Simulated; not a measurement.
# ZnPd, LDA with spin-orbit coupling: a self-consistent calculation at fixed positions

Program: an electronic-structure code (development build), plane waves with its own PAW datasets. The cell is a crystal's, with a point defect. It was generated, and needn't be a real material.

## Input

Lengths are in Å, energies in eV and positions fractional. Keys for the starting density, mixing and convergence are left out.

```yaml
crystal:
  lattice:
    - [2.801287, -0.018573, -0.036105]
    - [-0.018573, 2.744876, 0.12648]
    - [-0.0433, 0.151688, 3.190958]
  atoms:
    - { symbol: Zn, position: [0.010651, 0.998772, 0.971007] }
    - { symbol: Pd, position: [0.457553, 0.492286, 0.452281], spin: 1, spin_axis: [-0.01355, 0.04748, 0.99878] }
kpoints:
  mp_grid: { grid: [6, 7, 6], shift: [0.0, 0.0, 0.5] }
magnetization:
  noncollinear: true
  spin_orbit: true
scf:
  occupations: { method: fermi_dirac }
hamiltonian:
  pseudopotentials: { kind: paw_fr }
  xc: lda
basis:
  ecutwfc: 420
```

## Result

- Free energy: -10093.7437 eV per cell, -5046.8718 eV per atom (its zero depends on the PAW datasets)
- Energy extrapolated to zero smearing: -10093.7346 eV per cell
- Valence electrons: 30
- k-points at the start of the run: 252
- Spin: spinor wavefunctions, with every site's spin moment under 0.01 μB

Electrons near each atom are the smooth valence density's integral over a sphere (radii in Å: Zn 1.40, Pd 1.40). The spheres may overlap, only waves up to 11 Å⁻¹ are summed, and the values aren't ionic charges.

| Atom | Electrons |
|---|---|
| Zn 1 | 11.98 |
| Pd 2 | 17.74 |

Long-wave Fourier components of the smooth valence density, as its integral over the cell times exp(-iG·r), in electrons:

| h k l | d, Å | Re | Im |
|---|---|---|---|
| 0 0 1 | 3.180 | -3.06 | -2.03 |
| 1 0 0 | 2.800 | -2.50 | -3.46 |
| 0 1 0 | 2.736 | -2.75 | -0.46 |
| 0 1 1 | 2.176 | 14.5 | 4.12 |
| 1 0 -1 | 2.129 | 14.5 | -1.92 |
| 1 0 1 | 2.075 | 13.1 | 4.92 |
| 0 1 -1 | 1.984 | 13.2 | -2.90 |
| 1 -1 0 | 1.968 | 13.3 | 1.09 |
| 1 1 0 | 1.946 | 12.9 | 1.82 |
| 1 -1 -1 | 1.741 | -0.37 | -0.96 |
| 1 1 1 | 1.697 | 0.92 | -2.53 |
| 1 1 -1 | 1.625 | 0.03 | -1.33 |
| 1 -1 1 | 1.613 | 0.84 | -1.91 |
| 0 0 2 | 1.590 | 8.75 | 4.53 |

This state isn't known to be the ground state.
